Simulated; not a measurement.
# Re2Ge2Cd2, r2SCAN: a self-consistent calculation at fixed positions

Program: an electronic-structure code (development build), plane waves with its own PAW datasets. The cell is a known structure type with other elements put in, at an estimated volume. It was generated, and needn't be a real material.

## Input

Lengths are in Å, energies in eV and positions fractional. Keys for the starting density, mixing and convergence are left out.

```yaml
crystal:
  lattice:
    - [4.229947, 0.0, 0.0]
    - [-2.114973, 3.663245, 0.0]
    - [0.0, 0.0, 8.459894]
  atoms:
    - { symbol: Re, position: [0.0, 0.0, 0.0] }
    - { symbol: Re, position: [0.0, 0.0, 0.5] }
    - { symbol: Ge, position: [0.3333, 0.6667, 0.75] }
    - { symbol: Ge, position: [0.6666, 0.3333, 0.25] }
    - { symbol: Cd, position: [0.3333, 0.6667, 0.25] }
    - { symbol: Cd, position: [0.6666, 0.3333, 0.75] }
kpoints:
  mp_grid: { grid: [5, 5, 2], shift: [0.0, 0.0, 0.5] }
magnetization:
  spin_polarized: false
scf:
  occupations: { method: fermi_dirac }
  lower_state_search: "off"
hamiltonian:
  pseudopotentials: { kind: paw }
  xc: r2scan
basis:
  ecutwfc: 500
```

## Result

- Free energy: -46891.5840 eV per cell, -7815.2640 eV per atom (its zero depends on the PAW datasets)
- Energy extrapolated to zero smearing: -46891.3860 eV per cell
- Valence electrons: 98
- k-points at the start of the run: 9
- Spin: not polarised

Electrons near each atom are the smooth valence density's integral over a sphere (radii in Å: Re 1.40, Ge 1.40, Cd 1.40). The spheres may overlap, only waves up to 11 Å⁻¹ are summed, and the values aren't ionic charges.

| Atom | Electrons |
|---|---|
| Re 1 | 13.05 |
| Re 2 | 13.05 |
| Ge 3 | 13.03 |
| Ge 4 | 13.03 |
| Cd 5 | 19.04 |
| Cd 6 | 19.04 |

Long-wave Fourier components of the smooth valence density, as its integral over the cell times exp(-iG·r), in electrons:

| h k l | d, Å | Re | Im |
|---|---|---|---|
| 0 0 2 | 4.230 | -33.0 | 0.00 |
| 0 1 0 | 3.663 | -6.12 | 0.00 |
| 1 -1 0 | 3.663 | -6.13 | -0.01 |
| 1 0 0 | 3.663 | -6.13 | -0.01 |
| 0 1 1 | 3.362 | 7.21 | 0.00 |
| 0 1 -1 | 3.362 | -7.21 | 0.00 |
| 1 -1 1 | 3.362 | 7.21 | 0.00 |
| 1 -1 -1 | 3.362 | -7.21 | 0.00 |
| 1 0 1 | 3.362 | -7.21 | 0.00 |
| 1 0 -1 | 3.362 | 7.21 | 0.00 |
| 0 1 2 | 2.769 | 36.7 | 0.00 |
| 0 1 -2 | 2.769 | 36.7 | 0.00 |
| 1 0 2 | 2.769 | 36.7 | 0.01 |
| 1 0 -2 | 2.769 | 36.7 | 0.01 |

This state isn't known to be the ground state.
